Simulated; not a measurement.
# Fe4Cs2Pd3, PBE with spin-orbit coupling: a self-consistent calculation at fixed positions

Program: an electronic-structure code (development build), plane waves with its own PAW datasets. The cell is a known structure type with other elements put in, at an estimated volume. It was generated, and needn't be a real material.

## Input

Lengths are in Å, energies in eV and positions fractional. Keys for the starting density, mixing and convergence are left out.

```yaml
crystal:
  lattice:
    - [2.9425, 0.0, 4.979465]
    - [2.943672, -6.576938, 0.0]
    - [2.944845, 0.0, -4.979465]
  atoms:
    - { symbol: Fe, position: [0.557, 0.214, 0.22] }
    - { symbol: Fe, position: [0.229, 0.214, 0.566] }
    - { symbol: Fe, position: [0.443, 0.786, 0.78] }
    - { symbol: Fe, position: [0.771, 0.786, 0.434] }
    - { symbol: Cs, position: [0.163, 0.674, 0.163] }
    - { symbol: Cs, position: [0.837, 0.326, 0.837] }
    - { symbol: Pd, position: [0.5, 0.0, 0.5] }
    - { symbol: Pd, position: [0.0, 0.0, 0.5] }
    - { symbol: Pd, position: [0.5, 0.0, 0.0] }
kpoints:
  mp_grid: { grid: [4, 3, 4], shift: [0.0, 0.0, 0.0] }
magnetization:
  noncollinear: true
  spin_orbit: true
scf:
  occupations: { method: fermi_dirac }
hamiltonian:
  pseudopotentials: { kind: paw_fr }
  xc: pbe
basis:
  ecutwfc: 420
```

## Result

- Free energy: -50182.3109 eV per cell, -5575.8123 eV per atom (its zero depends on the PAW datasets)
- Energy extrapolated to zero smearing: -50181.9754 eV per cell
- Valence electrons: 136
- k-points at the start of the run: 26
- Spin: spinor wavefunctions, with every site's spin moment under 0.01 μB

Electrons near each atom are the smooth valence density's integral over a sphere (radii in Å: Fe 1.40, Cs 1.40, Pd 1.40). The spheres may overlap, only waves up to 11 Å⁻¹ are summed, and the values aren't ionic charges.

| Atom | Electrons |
|---|---|
| Fe 1 | 16.22 |
| Fe 2 | 16.22 |
| Fe 3 | 16.22 |
| Fe 4 | 16.22 |
| Cs 5 | 6.72 |
| Cs 6 | 6.72 |
| Pd 7 | 18.01 |
| Pd 8 | 17.95 |
| Pd 9 | 18.07 |

Long-wave Fourier components of the smooth valence density, as its integral over the cell times exp(-iG·r), in electrons:

| h k l | d, Å | Re | Im |
|---|---|---|---|
| 0 1 0 | 6.577 | 55.9 | 0.00 |
| 1 0 -1 | 4.979 | -32.7 | 0.00 |
| 0 0 1 | 4.730 | -29.2 | 0.00 |
| 0 1 1 | 4.730 | -29.2 | 0.00 |
| 1 0 0 | 4.729 | -31.4 | 0.00 |
| 1 1 0 | 4.729 | -31.3 | 0.00 |
| 1 1 -1 | 3.970 | -24.2 | 0.00 |
| 1 -1 -1 | 3.970 | -24.2 | 0.00 |
| 0 1 -1 | 3.316 | -10.0 | 0.00 |
| 0 2 1 | 3.316 | -10.0 | 0.00 |
| 1 2 0 | 3.316 | -8.97 | 0.00 |
| 1 -1 0 | 3.316 | -8.97 | 0.00 |
| 0 2 0 | 3.288 | -9.98 | 0.00 |
| 1 1 1 | 2.944 | 39.3 | 0.00 |

A later search on this cell and these settings reached a state 288 meV per atom lower, so the state above isn't the ground state.
